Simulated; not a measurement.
# Cd3Li, PBEsol: a self-consistent calculation at fixed positions

Program: an electronic-structure code (development build), plane waves with its own PAW datasets. The cell is a known structure type with other elements put in, then strained and with its atoms displaced. It was generated, and needn't be a real material.

## Input

Lengths are in Å, energies in eV and positions fractional. Keys for the starting density, mixing and convergence are left out.

```yaml
crystal:
  lattice:
    - [4.063101, 0.012148, 0.015344]
    - [0.012148, 4.073018, 0.004662]
    - [0.015344, 0.004662, 4.046692]
  atoms:
    - { symbol: Cd, position: [0.004274, 0.500568, 0.504849] }
    - { symbol: Cd, position: [0.49738, 0.995156, 0.489953] }
    - { symbol: Cd, position: [0.507359, 0.50511, 0.997649] }
    - { symbol: Li, position: [0.9919, 0.995121, 0.004137] }
kpoints:
  mp_grid: { grid: [5, 5, 5], shift: [0.5, 0.5, 0.5] }
magnetization:
  spin_polarized: false
scf:
  occupations: { method: methfessel_paxton, width: 0.0109 }
  lower_state_search: "off"
hamiltonian:
  pseudopotentials: { kind: paw }
  xc: pbesol
basis:
  ecutwfc: 420
```

## Result

- Free energy: -24755.5706 eV per cell, -6188.8926 eV per atom (its zero depends on the PAW datasets)
- Energy extrapolated to zero smearing: -24755.5706 eV per cell
- Valence electrons: 63
- k-points at the start of the run: 63
- Spin: not polarised

Electrons near each atom are the smooth valence density's integral over a sphere (radii in Å: Cd 1.40, Li 1.40). The spheres may overlap, only waves up to 11 Å⁻¹ are summed, and the values aren't ionic charges.

| Atom | Electrons |
|---|---|
| Cd 1 | 18.94 |
| Cd 2 | 18.93 |
| Cd 3 | 18.94 |
| Li 4 | 2.90 |

Long-wave Fourier components of the smooth valence density, as its integral over the cell times exp(-iG·r), in electrons:

| h k l | d, Å | Re | Im |
|---|---|---|---|
| 0 1 0 | 4.073 | -13.6 | 1.12 |
| 1 0 0 | 4.063 | -13.6 | 0.16 |
| 0 0 1 | 4.047 | -13.6 | -0.34 |
| 1 1 0 | 2.885 | -11.3 | -1.09 |
| 1 0 1 | 2.878 | -11.3 | 2.25 |
| 0 1 1 | 2.874 | -11.2 | -1.43 |
| 1 -1 0 | 2.868 | -11.2 | 0.34 |
| 0 1 -1 | 2.867 | -11.2 | 1.49 |
| 1 0 -1 | 2.856 | -11.2 | 0.28 |
| 1 1 1 | 2.357 | 34.5 | -0.07 |
| 1 -1 1 | 2.344 | 34.4 | -0.05 |
| 1 1 -1 | 2.341 | 34.3 | -1.02 |
| 1 -1 -1 | 2.336 | 34.3 | -1.00 |
| 0 2 0 | 2.037 | 29.6 | -0.01 |

This state isn't known to be the ground state.
